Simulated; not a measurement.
# Cl8Cu2Cs4, a composed functional: a self-consistent calculation at fixed positions

Program: an electronic-structure code (development build), plane waves with its own PAW datasets. The cell is a slab in vacuum. It was generated, and needn't be a real material.

## Input

Lengths are in Å, energies in eV and positions fractional. Keys for the starting density, mixing and convergence are left out.

```yaml
crystal:
  lattice:
    - [7.129759, 0.0, 0.0]
    - [0.239958, 7.314001, 0.0]
    - [0.0, 0.0, 16.096095]
  atoms:
    - { symbol: Cl, position: [0.050198, 0.753523, 0.376935] }
    - { symbol: Cl, position: [0.512737, 0.255396, 0.089724] }
    - { symbol: Cl, position: [0.013929, 0.754454, 0.095219] }
    - { symbol: Cl, position: [0.544898, 0.260466, 0.381896] }
    - { symbol: Cl, position: [0.791779, 0.990599, 0.233339] }
    - { symbol: Cl, position: [0.290465, 0.008909, 0.235936] }
    - { symbol: Cl, position: [0.267779, 0.514287, 0.238303] }
    - { symbol: Cl, position: [0.759963, 0.479124, 0.231992] }
    - { symbol: Cu, position: [0.04248, 0.762005, 0.233232] }
    - { symbol: Cu, position: [0.528731, 0.248638, 0.23252] }
    - { symbol: Cs, position: [0.022628, 0.258883, 0.101823] }
    - { symbol: Cs, position: [0.551523, 0.777106, 0.370554] }
    - { symbol: Cs, position: [0.064167, 0.246368, 0.371389] }
    - { symbol: Cs, position: [0.51791, 0.747945, 0.101149] }
kpoints:
  mp_grid: { grid: [3, 3, 1], shift: [0.5, 0.5, 0.0] }
magnetization:
  spin_polarized: false
scf:
  occupations: { method: fermi_dirac, width: 0.0132 }
  lower_state_search: "off"
hamiltonian:
  pseudopotentials: { kind: paw }
  xc:
    exchange: { pbe: { weight: 1.0, kappa: 0.927, mu: 0.2419 } }
    correlation: { pbe: { weight: 1.0, beta: 0.0642 } }
basis:
  ecutwfc: 420
```

## Result

- Free energy: -44761.2733 eV per cell, -3197.2338 eV per atom (its zero depends on the PAW datasets)
- Energy extrapolated to zero smearing: -44761.2657 eV per cell
- Valence electrons: 130
- k-points at the start of the run: 5
- Spin: not polarised

Electrons near each atom are the smooth valence density's integral over a sphere (radii in Å: Cl 1.28, Cu 1.40, Cs 1.40). The spheres may overlap, only waves up to 11 Å⁻¹ are summed, and the values aren't ionic charges.

| Atom | Electrons |
|---|---|
| Cl 1 | 6.21 |
| Cl 2 | 6.22 |
| Cl 3 | 6.23 |
| Cl 4 | 6.20 |
| Cl 5 | 6.24 |
| Cl 6 | 6.26 |
| Cl 7 | 6.24 |
| Cl 8 | 6.24 |
| Cu 9 | 18.47 |
| Cu 10 | 18.33 |
| Cs 11 | 6.71 |
| Cs 12 | 6.70 |
| Cs 13 | 6.70 |
| Cs 14 | 6.71 |

Long-wave Fourier components of the smooth valence density, as its integral over the cell times exp(-iG·r), in electrons:

| h k l | d, Å | Re | Im |
|---|---|---|---|
| 0 0 1 | 16.096 | 10.1 | -104 |
| 0 0 2 | 8.048 | -51.3 | -10.9 |
| 0 1 0 | 7.314 | 2.11 | -0.42 |
| 1 0 0 | 7.126 | -0.94 | -2.45 |
| 0 1 1 | 6.659 | -0.94 | -2.00 |
| 0 1 -1 | 6.659 | -0.88 | 2.00 |
| 1 0 1 | 6.516 | -2.14 | 0.95 |
| 1 0 -1 | 6.516 | 2.21 | -0.02 |
| 0 1 2 | 5.413 | -1.70 | 0.45 |
| 0 1 -2 | 5.413 | -1.66 | -1.52 |
| 0 0 3 | 5.365 | -6.59 | 14.6 |
| 1 0 2 | 5.335 | 0.57 | 1.38 |
| 1 0 -2 | 5.335 | -0.95 | 1.75 |
| 1 1 0 | 5.190 | 7.92 | 32.4 |

This state isn't known to be the ground state.
